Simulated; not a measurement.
# CuClO2, PBE: a self-consistent calculation at fixed positions

Program: an electronic-structure code (development build), plane waves with its own PAW datasets. The cell is a known structure type with other elements put in, at an estimated volume. It was generated, and needn't be a real material.

## Input

Lengths are in Å, energies in eV and positions fractional. Keys for the starting density, mixing and convergence are left out.

```yaml
crystal:
  lattice:
    - [0.766752, -3.109928, 0.0]
    - [0.766752, -1.46044, -2.745684]
    - [5.923538, 3.109928, 0.0]
  atoms:
    - { symbol: Cu, position: [0.0, 0.0, 0.0] }
    - { symbol: Cl, position: [0.0, 0.5, 0.5] }
    - { symbol: O, position: [0.222, 0.889, 0.333] }
    - { symbol: O, position: [0.778, 0.111, 0.667] }
kpoints:
  mp_grid: { grid: [7, 7, 3], shift: [0.5, 0.0, 0.5] }
magnetization:
  spin_polarized: false
scf:
  occupations: { method: fermi_dirac }
  lower_state_search: "off"
hamiltonian:
  pseudopotentials: { kind: paw }
  xc: pbe
basis:
  ecutwfc: 420
```

## Result

- Free energy: -8830.7826 eV per cell, -2207.6957 eV per atom (its zero depends on the PAW datasets)
- Energy extrapolated to zero smearing: -8830.7459 eV per cell
- Valence electrons: 38
- k-points at the start of the run: 44
- Spin: not polarised

Electrons near each atom are the smooth valence density's integral over a sphere (radii in Å: Cu 1.40, Cl 1.28, O 0.95). The spheres may overlap, only waves up to 11 Å⁻¹ are summed, and the values aren't ionic charges.

| Atom | Electrons |
|---|---|
| Cu 1 | 18.08 |
| Cl 2 | 6.04 |
| O 3 | 5.41 |
| O 4 | 5.41 |

Long-wave Fourier components of the smooth valence density, as its integral over the cell times exp(-iG·r), in electrons:

| h k l | d, Å | Re | Im |
|---|---|---|---|
| 0 0 1 | 6.430 | 6.24 | 0.00 |
| 0 0 2 | 3.215 | 13.9 | 0.00 |
| 1 1 0 | 2.746 | 17.3 | 0.00 |
| 0 1 0 | 2.746 | 17.3 | 0.00 |
| 1 0 -1 | 2.746 | 17.3 | 0.00 |
| 1 1 -1 | 2.666 | 17.9 | 0.00 |
| 0 1 1 | 2.666 | 17.9 | 0.00 |
| 1 0 0 | 2.666 | 17.9 | 0.00 |
| 1 1 1 | 2.405 | 8.39 | 0.00 |
| 0 1 -1 | 2.405 | 8.39 | 0.00 |
| 1 0 -2 | 2.405 | 8.39 | 0.00 |
| 1 0 1 | 2.252 | 4.16 | 0.00 |
| 1 1 -2 | 2.252 | 4.16 | 0.00 |
| 0 1 2 | 2.252 | 4.16 | 0.00 |

This state isn't known to be the ground state.
